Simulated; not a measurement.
# W2Cd2O8, r2SCAN: a self-consistent calculation at fixed positions

Program: an electronic-structure code (development build), plane waves with its own PAW datasets. The cell matches entry 1520645 of the Crystallography Open Database, at 1.013 times its volume per atom.

## Input

Lengths are in Å, energies in eV and positions fractional. Keys for the starting density, mixing and convergence are left out.

```yaml
crystal:
  lattice:
    - [5.06162819, 0.0, 0.0]
    - [0.0, 5.8952904, 0.0]
    - [-0.13152199, 0.0, 5.10422018]
  atoms:
    - { symbol: W, position: [0.0, 0.17855, 0.25] }
    - { symbol: W, position: [0.0, 0.82145, 0.75] }
    - { symbol: Cd, position: [0.5, 0.69729, 0.25] }
    - { symbol: Cd, position: [0.5, 0.30271, 0.75] }
    - { symbol: O, position: [0.2018, 0.0955, 0.9504] }
    - { symbol: O, position: [0.7982, 0.0955, 0.5496] }
    - { symbol: O, position: [0.7982, 0.9045, 0.0496] }
    - { symbol: O, position: [0.2018, 0.9045, 0.4504] }
    - { symbol: O, position: [0.242, 0.3703, 0.3839] }
    - { symbol: O, position: [0.758, 0.3703, 0.1161] }
    - { symbol: O, position: [0.758, 0.6297, 0.6161] }
    - { symbol: O, position: [0.242, 0.6297, 0.8839] }
kpoints:
  mp_grid: { grid: [4, 3, 4], shift: [0.0, 0.5, 0.0] }
magnetization:
  spin_polarized: false
scf:
  occupations: { method: fermi_dirac }
  lower_state_search: "off"
hamiltonian:
  pseudopotentials: { kind: paw }
  xc: r2scan
basis:
  ecutwfc: 500
```

## Result

- Free energy: -41883.7268 eV per cell, -3490.3106 eV per atom (its zero depends on the PAW datasets)
- Energy extrapolated to zero smearing: -41883.7268 eV per cell
- Valence electrons: 116
- k-points at the start of the run: 20
- Spin: not polarised

Electrons near each atom are the smooth valence density's integral over a sphere (radii in Å: W 1.40, Cd 1.40, O 0.95). The spheres may overlap, only waves up to 11 Å⁻¹ are summed, and the values aren't ionic charges.

| Atom | Electrons |
|---|---|
| W 1 | 13.51 |
| W 2 | 13.51 |
| Cd 3 | 18.62 |
| Cd 4 | 18.62 |
| O 5 | 5.80 |
| O 6 | 5.80 |
| O 7 | 5.80 |
| O 8 | 5.80 |
| O 9 | 5.78 |
| O 10 | 5.78 |
| O 11 | 5.78 |
| O 12 | 5.78 |

Long-wave Fourier components of the smooth valence density, as its integral over the cell times exp(-iG·r), in electrons:

| h k l | d, Å | Re | Im |
|---|---|---|---|
| 0 1 0 | 5.895 | 1.47 | 0.00 |
| 1 0 0 | 5.060 | -5.19 | 0.00 |
| 0 1 1 | 3.859 | 6.71 | 0.00 |
| 0 1 -1 | 3.859 | -6.71 | 0.00 |
| 1 1 0 | 3.840 | 21.9 | 0.00 |
| 1 -1 0 | 3.840 | 21.9 | 0.00 |
| 1 1 -1 | 3.098 | 39.1 | 0.00 |
| 1 -1 -1 | 3.098 | -39.1 | 0.00 |
| 1 1 1 | 3.040 | -37.6 | 0.00 |
| 1 -1 1 | 3.040 | 37.6 | 0.00 |
| 0 2 0 | 2.948 | -24.4 | 0.00 |
| 0 2 1 | 2.553 | -8.72 | 0.00 |
| 0 2 -1 | 2.553 | 8.72 | 0.00 |
| 0 0 2 | 2.552 | -20.9 | 0.00 |

This state isn't known to be the ground state.
